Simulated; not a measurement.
# Gd2SnB4Al6, r2SCAN: a self-consistent calculation at fixed positions

Program: an electronic-structure code (development build), plane waves with its own PAW datasets. The cell is a known structure type with other elements put in, then strained and with its atoms displaced. It was generated, and needn't be a real material.

## Input

Lengths are in Å, energies in eV and positions fractional. Keys for the starting density, mixing and convergence are left out.

```yaml
crystal:
  lattice:
    - [4.046019, 0.016457, -0.014596]
    - [-2.008757, 3.414714, -0.037868]
    - [-2.077929, 0.91954, 16.188775]
  atoms:
    - { symbol: Gd, position: [0.427013, 0.536599, 0.29426] }
    - { symbol: Gd, position: [0.559841, 0.452598, 0.696664] }
    - { symbol: Sn, position: [0.983154, 0.994721, 0.997992] }
    - { symbol: B, position: [0.151576, 0.89607, 0.401876] }
    - { symbol: B, position: [0.870481, 0.113044, 0.58905] }
    - { symbol: B, position: [0.752174, 0.290507, 0.210262] }
    - { symbol: B, position: [0.30981, 0.750175, 0.799027] }
    - { symbol: Al, position: [0.805752, 0.233757, 0.447592] }
    - { symbol: Al, position: [0.187902, 0.80001, 0.553932] }
    - { symbol: Al, position: [0.679133, 0.31672, 0.034603] }
    - { symbol: Al, position: [0.291, 0.668061, 0.959347] }
    - { symbol: Al, position: [0.032125, 0.980682, 0.149252] }
    - { symbol: Al, position: [0.995712, 0.059118, 0.851227] }
kpoints:
  mp_grid: { grid: [5, 5, 2], shift: [0.0, 0.5, 0.0] }
magnetization:
  spin_polarized: false
scf:
  occupations: { method: fermi_dirac }
  lower_state_search: standard
hamiltonian:
  pseudopotentials: { kind: paw }
  xc: r2scan
basis:
  ecutwfc: 500
```

## Result

- Free energy: -28577.0735 eV per cell, -2198.2364 eV per atom (its zero depends on the PAW datasets)
- Energy extrapolated to zero smearing: -28576.8898 eV per cell
- Valence electrons: 80
- k-points at the start of the run: 26
- Spin: not polarised

Electrons near each atom are the smooth valence density's integral over a sphere (radii in Å: Gd 1.40, Sn 1.40, B 1.15, Al 1.40). The spheres may overlap, only waves up to 11 Å⁻¹ are summed, and the values aren't ionic charges.

| Atom | Electrons |
|---|---|
| Gd 1 | 15.82 |
| Gd 2 | 15.77 |
| Sn 3 | 13.39 |
| B 4 | 2.51 |
| B 5 | 2.59 |
| B 6 | 2.51 |
| B 7 | 2.48 |
| Al 8 | 2.09 |
| Al 9 | 2.10 |
| Al 10 | 2.80 |
| Al 11 | 2.84 |
| Al 12 | 2.13 |
| Al 13 | 2.21 |

Long-wave Fourier components of the smooth valence density, as its integral over the cell times exp(-iG·r), in electrons:

| h k l | d, Å | Re | Im |
|---|---|---|---|
| 0 0 1 | 16.192 | 3.31 | -0.19 |
| 0 0 2 | 8.096 | -9.96 | -0.67 |
| 0 0 3 | 5.397 | 29.7 | 3.09 |
| 0 0 4 | 4.048 | 17.8 | 1.05 |
| 1 0 0 | 3.481 | -9.08 | -0.16 |
| 1 0 -1 | 3.469 | 20.0 | 1.43 |
| 1 -1 -1 | 3.460 | -6.89 | 0.99 |
| 1 -1 0 | 3.439 | 23.0 | 0.89 |
| 0 1 0 | 3.420 | -10.1 | -0.76 |
| 0 1 1 | 3.376 | 16.5 | 1.61 |
| 1 0 1 | 3.341 | 6.56 | 0.24 |
| 1 -1 -2 | 3.331 | 1.91 | 0.96 |
| 0 1 -1 | 3.317 | 9.96 | -0.04 |
| 1 0 -2 | 3.310 | 17.7 | 0.94 |

This state isn't known to be the ground state.
